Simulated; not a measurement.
# Ru2F4, a composed functional: a self-consistent calculation at fixed positions

Program: an electronic-structure code (development build), plane waves with its own PAW datasets. The cell is a known structure type with other elements put in, at an estimated volume. It was generated, and needn't be a real material.

## Input

Lengths are in Å, energies in eV and positions fractional. Keys for the starting density, mixing and convergence are left out.

```yaml
crystal:
  lattice:
    - [4.77583015, 0.0, 0.0]
    - [0.0, 4.77583015, 0.0]
    - [0.0, 0.0, 3.23427207]
  atoms:
    - { symbol: Ru, position: [0.0, 0.0, 0.0] }
    - { symbol: Ru, position: [0.5, 0.5, 0.5] }
    - { symbol: F, position: [0.306, 0.306, 0.0] }
    - { symbol: F, position: [0.194, 0.806, 0.5] }
    - { symbol: F, position: [0.694, 0.694, 0.0] }
    - { symbol: F, position: [0.806, 0.194, 0.5] }
kpoints:
  mp_grid: { grid: [4, 4, 6], shift: [0.5, 0.5, 0.0] }
magnetization:
  spin_polarized: false
scf:
  occupations: { method: cold, width: 0.0185 }
  lower_state_search: "off"
hamiltonian:
  pseudopotentials: { kind: paw }
  xc: { exchange: { pbe: 0.13, rpbe: 0.87 }, correlation: pbe }
basis:
  ecutwfc: 420
```

## Result

- Free energy: -15004.9469 eV per cell, -2500.8245 eV per atom (its zero depends on the PAW datasets)
- Energy extrapolated to zero smearing: -15004.9469 eV per cell
- Valence electrons: 60
- k-points at the start of the run: 12
- Spin: not polarised

Electrons near each atom are the smooth valence density's integral over a sphere (radii in Å: Ru 1.40, F 0.96). The spheres may overlap, only waves up to 11 Å⁻¹ are summed, and the values aren't ionic charges.

| Atom | Electrons |
|---|---|
| Ru 1 | 15.19 |
| Ru 2 | 15.19 |
| F 3 | 6.75 |
| F 4 | 6.75 |
| F 5 | 6.75 |
| F 6 | 6.75 |

Long-wave Fourier components of the smooth valence density, as its integral over the cell times exp(-iG·r), in electrons:

| h k l | d, Å | Re | Im |
|---|---|---|---|
| 1 1 0 | 3.377 | 23.8 | 0.00 |
| 1 -1 0 | 3.377 | 23.8 | 0.00 |
| 0 1 1 | 2.678 | 10.4 | 0.00 |
| 0 1 -1 | 2.678 | 10.4 | 0.00 |
| 1 0 1 | 2.678 | 10.4 | 0.00 |
| 1 0 -1 | 2.678 | 10.4 | 0.00 |
| 0 2 0 | 2.388 | 1.01 | 0.00 |
| 2 0 0 | 2.388 | 1.01 | 0.00 |
| 1 1 1 | 2.336 | -16.1 | 0.00 |
| 1 1 -1 | 2.336 | -16.1 | 0.00 |
| 1 -1 1 | 2.336 | 16.1 | 0.00 |
| 1 -1 -1 | 2.336 | 16.1 | 0.00 |
| 1 2 0 | 2.136 | 10.3 | 0.00 |
| 1 -2 0 | 2.136 | -10.3 | 0.00 |

This state isn't known to be the ground state.
